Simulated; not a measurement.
# Se2Mo, a composed functional: a self-consistent calculation at fixed positions

Program: an electronic-structure code (development build), plane waves with its own PAW datasets. The cell is disordered. It was generated, and needn't be a real material.

## Input

Lengths are in Å, energies in eV and positions fractional. Keys for the starting density, mixing and convergence are left out.

```yaml
crystal:
  lattice:
    - [4.269504, -0.47786, 0.070449]
    - [-0.780105, 3.680249, -0.193439]
    - [1.21958, -0.706922, 4.201667]
  atoms:
    - { symbol: Se, position: [0.390172, 0.676444, 0.144204] }
    - { symbol: Mo, position: [0.696296, 0.389465, 0.489168] }
    - { symbol: Se, position: [0.002421, 0.102488, 0.834132] }
kpoints:
  mp_grid: { grid: [5, 5, 4], shift: [0.5, 0.5, 0.0] }
magnetization:
  spin_polarized: false
scf:
  occupations: { method: fermi_dirac, width: 0.0991 }
  lower_state_search: "off"
hamiltonian:
  pseudopotentials: { kind: paw }
  xc: { exchange: { rpw86: 0.33, pbe: 0.67 }, correlation: pbe }
basis:
  ecutwfc: 420
```

## Result

- Free energy: -15928.8265 eV per cell, -5309.6088 eV per atom (its zero depends on the PAW datasets)
- Energy extrapolated to zero smearing: -15928.7733 eV per cell
- Valence electrons: 46
- k-points at the start of the run: 51
- Spin: not polarised

Electrons near each atom are the smooth valence density's integral over a sphere (radii in Å: Se 1.40, Mo 1.40). The spheres may overlap, only waves up to 11 Å⁻¹ are summed, and the values aren't ionic charges.

| Atom | Electrons |
|---|---|
| Se 1 | 14.96 |
| Mo 2 | 12.18 |
| Se 3 | 14.97 |

Long-wave Fourier components of the smooth valence density, as its integral over the cell times exp(-iG·r), in electrons:

| h k l | d, Å | Re | Im |
|---|---|---|---|
| 0 0 1 | 4.147 | 4.41 | 0.30 |
| 1 0 0 | 3.954 | -0.32 | 0.91 |
| 0 1 0 | 3.515 | -2.59 | -2.16 |
| 1 0 1 | 3.292 | -1.99 | 4.63 |
| 1 -1 0 | 3.042 | 3.64 | 9.75 |
| 1 -1 1 | 2.997 | 7.85 | 26.4 |
| 0 1 -1 | 2.961 | -5.65 | -4.09 |
| 1 0 -1 | 2.565 | 6.70 | -24.3 |
| 0 1 1 | 2.469 | 17.1 | 16.3 |
| 1 1 0 | 2.346 | 20.2 | -12.1 |
| 1 -1 -1 | 2.127 | 2.07 | 4.56 |
| 1 -1 2 | 2.081 | -0.29 | -1.30 |
| 0 0 2 | 2.074 | -1.38 | -0.19 |
| 1 1 1 | 2.063 | 5.37 | -2.73 |

This state isn't known to be the ground state.
